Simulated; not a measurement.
# Fe10Y2, r2SCAN: a self-consistent calculation at fixed positions

Program: an electronic-structure code (development build), plane waves with its own PAW datasets. The cell is strained, with displaced atoms. It was generated, and needn't be a real material.

## Input

Lengths are in Å, energies in eV and positions fractional. Keys for the starting density, mixing and convergence are left out.

```yaml
crystal:
  lattice:
    - [2.477625, 4.155945, -0.007143]
    - [-2.326182, 4.061633, 4.047372]
    - [2.326565, -4.075607, 4.062118]
  atoms:
    - { symbol: Fe, position: [0.509655, 0.500277, 0.002123] }
    - { symbol: Fe, position: [0.501098, 0.003696, 0.491398] }
    - { symbol: Fe, position: [0.49969, 0.24967, 0.246156] }
    - { symbol: Fe, position: [0.483974, 0.757506, 0.735391] }
    - { symbol: Fe, position: [0.989014, 0.502764, 0.998507] }
    - { symbol: Fe, position: [0.991545, 0.007746, 0.493472] }
    - { symbol: "Y", position: [0.97668, 0.015655, 0.995559] }
    - { symbol: "Y", position: [0.995925, 0.499545, 0.495075] }
    - { symbol: Fe, position: [0.32061, 0.66864, 0.323045] }
    - { symbol: Fe, position: [0.331989, 0.168512, 0.842748] }
    - { symbol: Fe, position: [0.671185, 0.83215, 0.166119] }
    - { symbol: Fe, position: [0.664151, 0.326452, 0.659294] }
kpoints:
  mp_grid: { grid: [4, 3, 3], shift: [0.0, 0.5, 0.0] }
magnetization:
  spin_polarized: false
scf:
  occupations: { method: fermi_dirac }
  lower_state_search: "off"
hamiltonian:
  pseudopotentials: { kind: paw }
  xc: r2scan
basis:
  ecutwfc: 500
```

## Result

- Free energy: -52569.6028 eV per cell, -4380.8002 eV per atom (its zero depends on the PAW datasets)
- Energy extrapolated to zero smearing: -52569.0982 eV per cell
- Valence electrons: 182
- k-points at the start of the run: 19
- Spin: not polarised

Electrons near each atom are the smooth valence density's integral over a sphere (radii in Å: Fe 1.40, Y 1.40). The spheres may overlap, only waves up to 11 Å⁻¹ are summed, and the values aren't ionic charges.

| Atom | Electrons |
|---|---|
| Fe 1 | 16.15 |
| Fe 2 | 16.18 |
| Fe 3 | 16.26 |
| Fe 4 | 16.10 |
| Fe 5 | 16.10 |
| Fe 6 | 16.14 |
| Y 7 | 9.12 |
| Y 8 | 9.08 |
| Fe 9 | 16.06 |
| Fe 10 | 16.08 |
| Fe 11 | 16.10 |
| Fe 12 | 16.10 |

Long-wave Fourier components of the smooth valence density, as its integral over the cell times exp(-iG·r), in electrons:

| h k l | d, Å | Re | Im |
|---|---|---|---|
| 0 0 1 | 5.759 | 0.08 | -2.73 |
| 0 1 0 | 5.748 | 1.12 | -1.91 |
| 1 0 0 | 4.214 | -37.7 | 1.96 |
| 1 0 -1 | 4.159 | -0.46 | 0.68 |
| 1 1 0 | 4.148 | 0.61 | 1.12 |
| 1 1 -1 | 4.110 | -39.5 | -1.27 |
| 0 1 -1 | 4.082 | -39.1 | -0.58 |
| 0 1 1 | 4.055 | -12.3 | -0.12 |
| 1 -1 0 | 2.948 | -2.47 | -0.17 |
| 1 0 1 | 2.947 | 0.84 | 0.33 |
| 1 -1 -1 | 2.924 | 12.3 | -1.05 |
| 1 1 1 | 2.919 | 9.92 | 0.01 |
| 1 0 -2 | 2.892 | 8.25 | 0.89 |
| 1 2 0 | 2.881 | 10.5 | 0.57 |

This state isn't known to be the ground state.
